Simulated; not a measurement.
# CsNbBr3, PBE: a self-consistent calculation at fixed positions

Program: an electronic-structure code (development build), plane waves with its own PAW datasets. The cell is a known structure type with other elements put in, then strained and with its atoms displaced. It was generated, and needn't be a real material.

## Input

Lengths are in Å, energies in eV and positions fractional. Keys for the starting density, mixing and convergence are left out.

```yaml
crystal:
  lattice:
    - [5.409228, -0.050048, -0.112433]
    - [-0.050048, 5.079569, -0.165583]
    - [-0.112433, -0.165583, 5.514399]
  atoms:
    - { symbol: Cs, position: [0.006612, 0.994131, 0.001398] }
    - { symbol: Nb, position: [0.500447, 0.511979, 0.489793] }
    - { symbol: Br, position: [0.975526, 0.484546, 0.511215] }
    - { symbol: Br, position: [0.494343, 0.982592, 0.500761] }
    - { symbol: Br, position: [0.503353, 0.501995, 0.992959] }
kpoints:
  mp_grid: { grid: [4, 4, 3], shift: [0.0, 0.0, 0.0] }
magnetization:
  spin_polarized: false
scf:
  occupations: { method: fermi_dirac }
  lower_state_search: "off"
hamiltonian:
  pseudopotentials: { kind: paw }
  xc: pbe
basis:
  ecutwfc: 420
```

## Result

- Free energy: -18576.4390 eV per cell, -3715.2878 eV per atom (its zero depends on the PAW datasets)
- Energy extrapolated to zero smearing: -18576.3403 eV per cell
- Valence electrons: 43
- k-points at the start of the run: 26
- Spin: not polarised

Electrons near each atom are the smooth valence density's integral over a sphere (radii in Å: Cs 1.40, Nb 1.40, Br 1.40). The spheres may overlap, only waves up to 11 Å⁻¹ are summed, and the values aren't ionic charges.

| Atom | Electrons |
|---|---|
| Cs 1 | 6.69 |
| Nb 2 | 11.33 |
| Br 3 | 6.17 |
| Br 4 | 6.27 |
| Br 5 | 6.14 |

Long-wave Fourier components of the smooth valence density, as its integral over the cell times exp(-iG·r), in electrons:

| h k l | d, Å | Re | Im |
|---|---|---|---|
| 0 0 1 | 5.502 | -9.54 | -0.08 |
| 1 0 0 | 5.405 | -9.60 | 0.53 |
| 0 1 0 | 5.072 | -9.34 | 1.11 |
| 1 0 -1 | 3.940 | 9.05 | -1.25 |
| 0 1 -1 | 3.852 | 8.72 | -0.56 |
| 1 0 1 | 3.777 | 8.63 | -0.02 |
| 1 -1 0 | 3.738 | 8.60 | 0.30 |
| 1 1 0 | 3.660 | 8.57 | -2.36 |
| 0 1 1 | 3.617 | 8.36 | -0.42 |
| 1 1 -1 | 3.157 | 5.40 | 2.31 |
| 1 -1 1 | 3.117 | 5.38 | -1.43 |
| 1 -1 -1 | 3.067 | 5.05 | -0.26 |
| 1 1 1 | 2.948 | 4.43 | 1.03 |
| 0 0 2 | 2.751 | 15.7 | 0.61 |

This state isn't known to be the ground state.
